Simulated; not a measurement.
# TiCoSn, a composed functional: a self-consistent calculation at fixed positions

Program: an electronic-structure code (development build), plane waves with its own PAW datasets. The cell is strained, with displaced atoms. It was generated, and needn't be a real material.

## Input

Lengths are in Å, energies in eV and positions fractional. Keys for the starting density, mixing and convergence are left out.

```yaml
crystal:
  lattice:
    - [0.06798, 2.916923, 2.95523]
    - [3.05041, -0.01032, 3.033529]
    - [2.969937, 2.914749, 0.070154]
  atoms:
    - { symbol: Ti, position: [0.25041, 0.254822, 0.236112], spin: 1.0 }
    - { symbol: Co, position: [0.996106, 0.006902, 0.9987], spin: -3.0 }
    - { symbol: Sn, position: [0.512498, 0.497882, 0.506843], spin: 0.0 }
kpoints:
  mp_grid: { grid: [3, 3, 3], shift: [0, 0, 0] }
magnetization:
  spin_polarized: true
scf:
  occupations: { method: fermi_dirac }
hamiltonian:
  pseudopotentials: { kind: paw }
  xc: { preset: r2scan0, exx: 0.256 }
basis:
  ecutwfc: 500
```

## Result

The hybrid ran on the mesh above. Its free energy and density were then corrected to a 5×5×5 mesh, by adding the change that an r2SCAN run showed between the two meshes.

- Free energy: -13669.1786 eV per cell, -4556.3929 eV per atom (its zero depends on the PAW datasets)
- Valence electrons: 43
- k-points at the start of the run: 14
- Spin: collinear
- Total spin moment of the cell: about -1.6 μB

Electrons near each atom are the smooth valence density's integral over a sphere (radii in Å: Ti 1.40, Co 1.39, Sn 1.40). The spheres may overlap, only waves up to 11 Å⁻¹ are summed, and the values aren't ionic charges. The spin moments are the program's own, from other spheres that don't overlap.

| Atom | Electrons | Spin moment, μB |
|---|---|---|
| Ti 1 | 11.35 | 0.18 |
| Co 2 | 16.57 | -1.92 |
| Sn 3 | 12.78 | 0.00 |

Long-wave Fourier components of the smooth valence density, as its integral over the cell times exp(-iG·r), in electrons:

| h k l | d, Å | Re | Im |
|---|---|---|---|
| 0 1 0 | 3.472 | 3.96 | -8.75 |
| 1 1 1 | 3.456 | 3.83 | 8.86 |
| 1 0 0 | 3.353 | 4.29 | -6.78 |
| 0 0 1 | 3.350 | 4.99 | -7.29 |
| 0 1 1 | 2.973 | 13.4 | -1.10 |
| 1 1 0 | 2.957 | 13.4 | -0.53 |
| 1 0 1 | 2.921 | 13.2 | -1.18 |
| 1 2 1 | 2.151 | 21.2 | -0.97 |
| 1 -1 0 | 2.088 | 20.5 | 0.31 |
| 0 1 -1 | 2.081 | 20.4 | -0.79 |
| 1 1 2 | 2.079 | 20.3 | -0.14 |
| 2 1 1 | 2.075 | 20.3 | -0.62 |
| 1 0 -1 | 2.046 | 20.0 | -0.46 |
| 0 2 1 | 1.817 | 4.13 | 3.54 |

This state isn't known to be the ground state.
